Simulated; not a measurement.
# Ge6Ag4Li6, a composed functional: a self-consistent calculation at fixed positions

Program: an electronic-structure code (development build), plane waves with its own PAW datasets. The cell is a known structure type with other elements put in, then strained and with its atoms displaced. It was generated, and needn't be a real material.

## Input

Lengths are in Å, energies in eV and positions fractional. Keys for the starting density, mixing and convergence are left out.

```yaml
crystal:
  lattice:
    - [6.309127, 0.021801, 0.054766]
    - [0.021801, 6.214702, 0.128984]
    - [0.055751, 0.131306, 6.309953]
  atoms:
    - { symbol: Ge, position: [0.252807, 0.200422, 0.221254] }
    - { symbol: Ge, position: [0.272747, 0.259058, 0.716018] }
    - { symbol: Ge, position: [0.735976, 0.768785, 0.748073] }
    - { symbol: Ge, position: [0.75463, 0.743517, 0.246929] }
    - { symbol: Ag, position: [0.033597, 0.017334, 0.983743] }
    - { symbol: Ag, position: [0.505323, 0.993587, 0.44543] }
    - { symbol: Ag, position: [0.503393, 0.465652, 0.008462] }
    - { symbol: Ag, position: [0.010916, 0.522955, 0.488754] }
    - { symbol: Li, position: [0.01187, 0.998387, 0.518535] }
    - { symbol: Li, position: [0.502296, 0.014711, 0.984089] }
    - { symbol: Li, position: [0.517965, 0.477364, 0.520227] }
    - { symbol: Li, position: [0.997813, 0.511039, 0.972917] }
    - { symbol: Ge, position: [0.215522, 0.759858, 0.250579] }
    - { symbol: Ge, position: [0.735221, 0.267421, 0.752091] }
    - { symbol: Li, position: [0.759919, 0.281757, 0.251237] }
    - { symbol: Li, position: [0.293018, 0.738143, 0.778457] }
kpoints:
  mp_grid: { grid: [3, 3, 3], shift: [0.5, 0.5, 0.5] }
magnetization:
  spin_polarized: false
scf:
  occupations: { method: fermi_dirac }
  lower_state_search: "off"
hamiltonian:
  pseudopotentials: { kind: paw }
  xc: { exchange: r2scan, correlation: pbe }
basis:
  ecutwfc: 500
```

## Result

- Free energy: -57458.5086 eV per cell, -3591.1568 eV per atom (its zero depends on the PAW datasets)
- Energy extrapolated to zero smearing: -57458.3950 eV per cell
- Valence electrons: 178
- k-points at the start of the run: 14
- Spin: not polarised

Electrons near each atom are the smooth valence density's integral over a sphere (radii in Å: Ge 1.40, Ag 1.40, Li 1.40). The spheres may overlap, only waves up to 11 Å⁻¹ are summed, and the values aren't ionic charges.

| Atom | Electrons |
|---|---|
| Ge 1 | 13.15 |
| Ge 2 | 12.97 |
| Ge 3 | 12.91 |
| Ge 4 | 12.95 |
| Ag 5 | 18.27 |
| Ag 6 | 18.27 |
| Ag 7 | 18.25 |
| Ag 8 | 18.24 |
| Li 9 | 2.85 |
| Li 10 | 2.98 |
| Li 11 | 2.99 |
| Li 12 | 2.77 |
| Ge 13 | 13.04 |
| Ge 14 | 12.98 |
| Li 15 | 2.81 |
| Li 16 | 2.74 |

Long-wave Fourier components of the smooth valence density, as its integral over the cell times exp(-iG·r), in electrons:

| h k l | d, Å | Re | Im |
|---|---|---|---|
| 1 0 0 | 6.308 | -2.18 | -3.23 |
| 0 0 1 | 6.305 | 1.15 | -4.92 |
| 0 1 0 | 6.211 | 3.30 | -2.16 |
| 0 1 1 | 4.519 | 21.3 | -12.8 |
| 1 0 1 | 4.499 | -19.4 | -2.57 |
| 1 1 0 | 4.440 | -18.9 | 1.31 |
| 1 0 -1 | 4.421 | 17.0 | -1.71 |
| 1 -1 0 | 4.412 | 18.0 | -14.6 |
| 0 1 -1 | 4.336 | -17.8 | -0.85 |
| 1 1 1 | 3.704 | 44.6 | 1.03 |
| 1 -1 -1 | 3.644 | 53.5 | -11.3 |
| 1 -1 1 | 3.586 | 39.5 | 1.96 |
| 1 1 -1 | 3.561 | 49.9 | -11.5 |
| 2 0 0 | 3.154 | -3.08 | -12.2 |

This state isn't known to be the ground state.
